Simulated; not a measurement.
# CoMn2Pd2, r2SCAN: a self-consistent calculation at fixed positions

Program: an electronic-structure code (development build), plane waves with its own PAW datasets. The cell is a known structure type with other elements put in, at an estimated volume. It was generated, and needn't be a real material.

## Input

Lengths are in Å, energies in eV and positions fractional. Keys for the starting density, mixing and convergence are left out.

```yaml
crystal:
  lattice:
    - [0.0, 3.867121, 0.0]
    - [3.867121, 0.0, 0.0]
    - [1.93356, 1.93356, -4.513792]
  atoms:
    - { symbol: Co, position: [0.0, 0.0, 0.0] }
    - { symbol: Mn, position: [0.375, 0.375, 0.25] }
    - { symbol: Mn, position: [0.625, 0.625, 0.75] }
    - { symbol: Pd, position: [0.75, 0.25, 0.5] }
    - { symbol: Pd, position: [0.25, 0.75, 0.5] }
kpoints:
  mp_grid: { grid: [5, 5, 4], shift: [0.5, 0.5, 0.0] }
magnetization:
  spin_polarized: false
scf:
  occupations: { method: fermi_dirac, width: 0.145 }
  lower_state_search: "off"
hamiltonian:
  pseudopotentials: { kind: paw }
  xc: r2scan
basis:
  ecutwfc: 500
```

## Result

- Free energy: -26903.8600 eV per cell, -5380.7720 eV per atom (its zero depends on the PAW datasets)
- Energy extrapolated to zero smearing: -26903.5472 eV per cell
- Valence electrons: 83
- k-points at the start of the run: 33
- Spin: not polarised

Electrons near each atom are the smooth valence density's integral over a sphere (radii in Å: Co 1.39, Mn 1.40, Pd 1.40). The spheres may overlap, only waves up to 11 Å⁻¹ are summed, and the values aren't ionic charges.

| Atom | Electrons |
|---|---|
| Co 1 | 16.18 |
| Mn 2 | 15.46 |
| Mn 3 | 15.46 |
| Pd 4 | 17.99 |
| Pd 5 | 17.99 |

Long-wave Fourier components of the smooth valence density, as its integral over the cell times exp(-iG·r), in electrons:

| h k l | d, Å | Re | Im |
|---|---|---|---|
| 0 0 1 | 4.514 | -14.5 | 0.00 |
| 0 1 0 | 3.555 | -2.56 | 0.00 |
| 0 1 1 | 3.555 | -2.56 | 0.00 |
| 1 0 0 | 3.555 | -2.56 | 0.00 |
| 1 0 1 | 3.555 | -2.56 | 0.00 |
| 1 1 1 | 2.735 | 10.1 | 0.00 |
| 1 -1 0 | 2.735 | 10.1 | 0.00 |
| 0 1 2 | 2.375 | 23.4 | 0.00 |
| 0 1 -1 | 2.375 | 23.4 | 0.00 |
| 1 0 -1 | 2.375 | 23.4 | 0.00 |
| 1 0 2 | 2.375 | 23.4 | 0.00 |
| 1 1 0 | 2.339 | 29.0 | 0.00 |
| 1 -1 1 | 2.339 | 29.0 | 0.00 |
| 1 -1 -1 | 2.339 | 29.0 | 0.00 |

This state isn't known to be the ground state.
